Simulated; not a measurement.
# Cd2I4, PBE: a self-consistent calculation at fixed positions

Program: an electronic-structure code (development build), plane waves with its own PAW datasets. The cell is strained, with displaced atoms. It was generated, and needn't be a real material.

## Input

Lengths are in Å, energies in eV and positions fractional. Keys for the starting density, mixing and convergence are left out.

```yaml
crystal:
  lattice:
    - [6.153183, 3.671277, -0.094253]
    - [-2.039009, 3.650402, 0.045394]
    - [1.94424, 3.680401, 6.64824]
  atoms:
    - { symbol: Cd, position: [0.00194, 0.009762, 0.995735] }
    - { symbol: Cd, position: [0.512279, 0.492154, 0.99501] }
    - { symbol: I, position: [0.044485, 0.378746, 0.246549] }
    - { symbol: I, position: [0.542246, 0.875807, 0.24856] }
    - { symbol: I, position: [0.451782, 0.131176, 0.760305] }
    - { symbol: I, position: [0.959536, 0.627537, 0.750307] }
kpoints:
  mp_grid: { grid: [3, 5, 3], shift: [0.5, 0.5, 0.5] }
magnetization:
  spin_polarized: false
scf:
  occupations: { method: fermi_dirac }
  lower_state_search: "off"
hamiltonian:
  pseudopotentials: { kind: paw }
  xc: pbe
basis:
  ecutwfc: 420
```

## Result

- Free energy: -46563.5872 eV per cell, -7760.5979 eV per atom (its zero depends on the PAW datasets)
- Energy extrapolated to zero smearing: -46563.5872 eV per cell
- Valence electrons: 108
- k-points at the start of the run: 23
- Spin: not polarised

Electrons near each atom are the smooth valence density's integral over a sphere (radii in Å: Cd 1.40, I 1.40). The spheres may overlap, only waves up to 11 Å⁻¹ are summed, and the values aren't ionic charges.

| Atom | Electrons |
|---|---|
| Cd 1 | 18.69 |
| Cd 2 | 18.69 |
| I 3 | 15.13 |
| I 4 | 15.13 |
| I 5 | 15.14 |
| I 6 | 15.14 |

Long-wave Fourier components of the smooth valence density, as its integral over the cell times exp(-iG·r), in electrons:

| h k l | d, Å | Re | Im |
|---|---|---|---|
| 0 0 1 | 6.670 | 37.7 | 0.99 |
| 1 0 0 | 6.381 | 0.20 | 0.27 |
| 1 0 1 | 6.240 | -0.21 | 1.01 |
| 0 1 1 | 4.013 | 0.80 | -2.55 |
| 0 1 0 | 3.962 | -0.38 | -1.77 |
| 1 0 -1 | 3.824 | -0.89 | 0.56 |
| 1 0 2 | 3.733 | 0.14 | -0.17 |
| 1 1 1 | 3.655 | 5.84 | 0.00 |
| 2 0 1 | 3.580 | 6.33 | -1.72 |
| 1 -1 0 | 3.564 | 7.22 | -1.66 |
| 0 0 2 | 3.335 | -15.3 | 2.46 |
| 1 1 2 | 3.214 | 64.1 | -1.06 |
| 1 1 0 | 3.198 | -9.28 | -0.76 |
| 2 0 0 | 3.190 | 64.0 | -2.28 |

This state isn't known to be the ground state.
